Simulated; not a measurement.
# Lu2Cs2O2, a composed functional: a self-consistent calculation at fixed positions

Program: an electronic-structure code (development build), plane waves with its own PAW datasets. The cell is a known structure type with other elements put in, at an estimated volume. It was generated, and needn't be a real material.

## Input

Lengths are in Å, energies in eV and positions fractional. Keys for the starting density, mixing and convergence are left out.

```yaml
crystal:
  lattice:
    - [3.951228, 0.0, 0.0]
    - [0.0, 3.951228, 0.0]
    - [0.0, 0.0, 9.409832]
  atoms:
    - { symbol: Lu, position: [0.75, 0.75, 0.38386] }
    - { symbol: Lu, position: [0.25, 0.25, 0.61614] }
    - { symbol: Cs, position: [0.25, 0.25, 0.17918] }
    - { symbol: Cs, position: [0.75, 0.75, 0.82082] }
    - { symbol: O, position: [0.75, 0.25, 0.5] }
    - { symbol: O, position: [0.25, 0.75, 0.5] }
kpoints:
  mp_grid: { grid: [5, 5, 2], shift: [0.0, 0.0, 0.5] }
magnetization:
  spin_polarized: false
scf:
  occupations: { method: fermi_dirac }
  lower_state_search: "off"
hamiltonian:
  pseudopotentials: { kind: paw }
  xc:
    exchange: { pbe: { weight: 1.0, kappa: 0.893, mu: 0.2622 } }
    correlation: lda
basis:
  ecutwfc: 420
```

## Result

- Free energy: -42464.8206 eV per cell, -7077.4701 eV per atom (its zero depends on the PAW datasets)
- Energy extrapolated to zero smearing: -42464.7569 eV per cell
- Valence electrons: 80
- k-points at the start of the run: 6
- Spin: not polarised

Electrons near each atom are the smooth valence density's integral over a sphere (radii in Å: Lu 1.40, Cs 1.40, O 0.95). The spheres may overlap, only waves up to 11 Å⁻¹ are summed, and the values aren't ionic charges.

| Atom | Electrons |
|---|---|
| Lu 1 | 23.06 |
| Lu 2 | 23.06 |
| Cs 3 | 6.78 |
| Cs 4 | 6.78 |
| O 5 | 5.78 |
| O 6 | 5.78 |

Long-wave Fourier components of the smooth valence density, as its integral over the cell times exp(-iG·r), in electrons:

| h k l | d, Å | Re | Im |
|---|---|---|---|
| 0 0 1 | 9.410 | -40.3 | 0.00 |
| 0 0 2 | 4.705 | 8.33 | 0.00 |
| 0 1 1 | 3.643 | 18.2 | 0.00 |
| 0 1 -1 | 3.643 | -18.2 | 0.00 |
| 1 0 1 | 3.643 | 18.2 | 0.00 |
| 1 0 -1 | 3.643 | -18.2 | 0.00 |
| 0 0 3 | 3.137 | 4.06 | 0.00 |
| 0 1 2 | 3.026 | -38.9 | 0.00 |
| 0 1 -2 | 3.026 | 38.9 | 0.00 |
| 1 0 2 | 3.026 | -38.9 | 0.00 |
| 1 0 -2 | 3.026 | 38.9 | 0.00 |
| 1 1 0 | 2.794 | -29.6 | 0.00 |
| 1 -1 0 | 2.794 | 29.6 | 0.00 |
| 1 1 1 | 2.678 | 13.5 | 0.00 |

This state isn't known to be the ground state.
